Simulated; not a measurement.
# Sr2GaTaO6, r2SCAN: a self-consistent calculation at fixed positions

Program: an electronic-structure code (development build), plane waves with its own PAW datasets. The cell is a slab in vacuum. It was generated, and needn't be a real material.

## Input

Lengths are in Å, energies in eV and positions fractional. Keys for the starting density, mixing and convergence are left out.

```yaml
crystal:
  lattice:
    - [5.557898, 0.0, 0.0]
    - [2.707413, -4.779683, 0.0]
    - [0.0, 0.0, 16.714941]
  atoms:
    - { symbol: Sr, position: [0.682998, 0.71805, 0.042344] }
    - { symbol: Sr, position: [0.001375, 0.044459, 0.169568] }
    - { symbol: Ga, position: [0.743918, 0.68091, 0.24374] }
    - { symbol: Ta, position: [0.376969, 0.341196, 0.097981] }
    - { symbol: O, position: [0.187965, 0.721902, 0.031439] }
    - { symbol: O, position: [0.526342, 0.982657, 0.169894] }
    - { symbol: O, position: [0.170338, 0.218879, 0.044516] }
    - { symbol: O, position: [0.041221, 0.545673, 0.175583] }
    - { symbol: O, position: [0.510655, 0.567802, 0.16923] }
    - { symbol: O, position: [0.684526, 0.186844, 0.033368] }
kpoints:
  mp_grid: { grid: [4, 4, 1], shift: [0.0, 0.0, 0.0] }
magnetization:
  spin_polarized: false
scf:
  occupations: { method: fermi_dirac }
  lower_state_search: "off"
hamiltonian:
  pseudopotentials: { kind: paw }
  xc: r2scan
basis:
  ecutwfc: 500
```

## Result

- Free energy: -24262.3498 eV per cell, -2426.2350 eV per atom (its zero depends on the PAW datasets)
- Energy extrapolated to zero smearing: -24262.2407 eV per cell
- Valence electrons: 82
- k-points at the start of the run: 10
- Spin: not polarised

Electrons near each atom are the smooth valence density's integral over a sphere (radii in Å: Sr 1.40, Ga 1.40, Ta 1.40, O 0.95). The spheres may overlap, only waves up to 11 Å⁻¹ are summed, and the values aren't ionic charges.

| Atom | Electrons |
|---|---|
| Sr 1 | 8.03 |
| Sr 2 | 8.02 |
| Ga 3 | 12.43 |
| Ta 4 | 12.10 |
| O 5 | 5.51 |
| O 6 | 5.73 |
| O 7 | 5.74 |
| O 8 | 5.75 |
| O 9 | 5.67 |
| O 10 | 5.73 |

Long-wave Fourier components of the smooth valence density, as its integral over the cell times exp(-iG·r), in electrons:

| h k l | d, Å | Re | Im |
|---|---|---|---|
| 0 0 1 | 16.715 | 50.8 | -50.8 |
| 0 0 2 | 8.357 | 0.76 | -46.2 |
| 0 0 3 | 5.572 | -10.2 | -12.7 |
| 1 0 0 | 4.836 | -6.17 | 5.46 |
| 0 1 0 | 4.780 | -7.04 | 6.10 |
| 1 1 0 | 4.774 | -11.6 | 2.34 |
| 1 0 1 | 4.645 | 2.07 | -0.40 |
| 1 0 -1 | 4.645 | -12.4 | -6.89 |
| 0 1 1 | 4.596 | 5.53 | 2.65 |
| 0 1 -1 | 4.596 | -10.1 | -9.20 |
| 1 1 1 | 4.590 | -3.50 | 16.7 |
| 1 1 -1 | 4.590 | -0.67 | -4.69 |
| 1 0 2 | 4.186 | -6.79 | -5.88 |
| 1 0 -2 | 4.186 | 1.85 | -16.6 |

This state isn't known to be the ground state.
